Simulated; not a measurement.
# RbF6Bi, a composed functional: a self-consistent calculation at fixed positions

Program: an electronic-structure code (development build), plane waves with its own PAW datasets. The cell is a known structure type with other elements put in, at an estimated volume. It was generated, and needn't be a real material.

## Input

Lengths are in Å, energies in eV and positions fractional. Keys for the starting density, mixing and convergence are left out.

```yaml
crystal:
  lattice:
    - [3.989702, 2.303451, 2.775182]
    - [-3.989702, 2.303451, 2.775182]
    - [0.0, -4.606913, 2.775182]
  atoms:
    - { symbol: Rb, position: [0.5, 0.5, 0.5] }
    - { symbol: F, position: [0.716, 0.789, 0.103] }
    - { symbol: F, position: [0.103, 0.716, 0.789] }
    - { symbol: F, position: [0.789, 0.103, 0.716] }
    - { symbol: F, position: [0.284, 0.211, 0.897] }
    - { symbol: F, position: [0.897, 0.284, 0.211] }
    - { symbol: F, position: [0.211, 0.897, 0.284] }
    - { symbol: Bi, position: [0.0, 0.0, 0.0] }
kpoints:
  mp_grid: { grid: [4, 4, 4], shift: [0.5, 0.5, 0.5] }
magnetization:
  spin_polarized: false
scf:
  occupations: { method: gaussian, width: 0.2654 }
  lower_state_search: "off"
hamiltonian:
  pseudopotentials: { kind: paw }
  xc: { exchange: { b88: 0.87, rpw86: 0.13 }, correlation: pbe }
basis:
  ecutwfc: 420
```

## Result

- Free energy: -20593.4360 eV per cell, -2574.1795 eV per atom (its zero depends on the PAW datasets)
- Energy extrapolated to zero smearing: -20593.4360 eV per cell
- Valence electrons: 66
- k-points at the start of the run: 12
- Spin: not polarised

Electrons near each atom are the smooth valence density's integral over a sphere (radii in Å: Rb 1.40, F 0.96, Bi 1.40). The spheres may overlap, only waves up to 11 Å⁻¹ are summed, and the values aren't ionic charges.

| Atom | Electrons |
|---|---|
| Rb 1 | 7.43 |
| F 2 | 6.71 |
| F 3 | 6.71 |
| F 4 | 6.71 |
| F 5 | 6.71 |
| F 6 | 6.71 |
| F 7 | 6.71 |
| Bi 8 | 13.56 |

Long-wave Fourier components of the smooth valence density, as its integral over the cell times exp(-iG·r), in electrons:

| h k l | d, Å | Re | Im |
|---|---|---|---|
| 0 0 1 | 5.317 | 15.6 | 0.00 |
| 0 1 0 | 5.317 | 15.6 | 0.00 |
| 1 0 0 | 5.317 | 15.6 | 0.00 |
| 0 1 -1 | 3.990 | 12.1 | 0.00 |
| 1 0 -1 | 3.990 | 12.1 | 0.00 |
| 1 -1 0 | 3.990 | 12.1 | 0.00 |
| 0 1 1 | 3.566 | 16.4 | 0.00 |
| 1 0 1 | 3.566 | 16.4 | 0.00 |
| 1 1 0 | 3.566 | 16.4 | 0.00 |
| 1 -1 1 | 3.191 | 10.6 | 0.00 |
| 1 1 -1 | 3.191 | 10.6 | 0.00 |
| 1 -1 -1 | 3.191 | 10.6 | 0.00 |
| 1 1 1 | 2.775 | -21.1 | 0.00 |
| 0 0 2 | 2.659 | -5.15 | 0.00 |

This state isn't known to be the ground state.
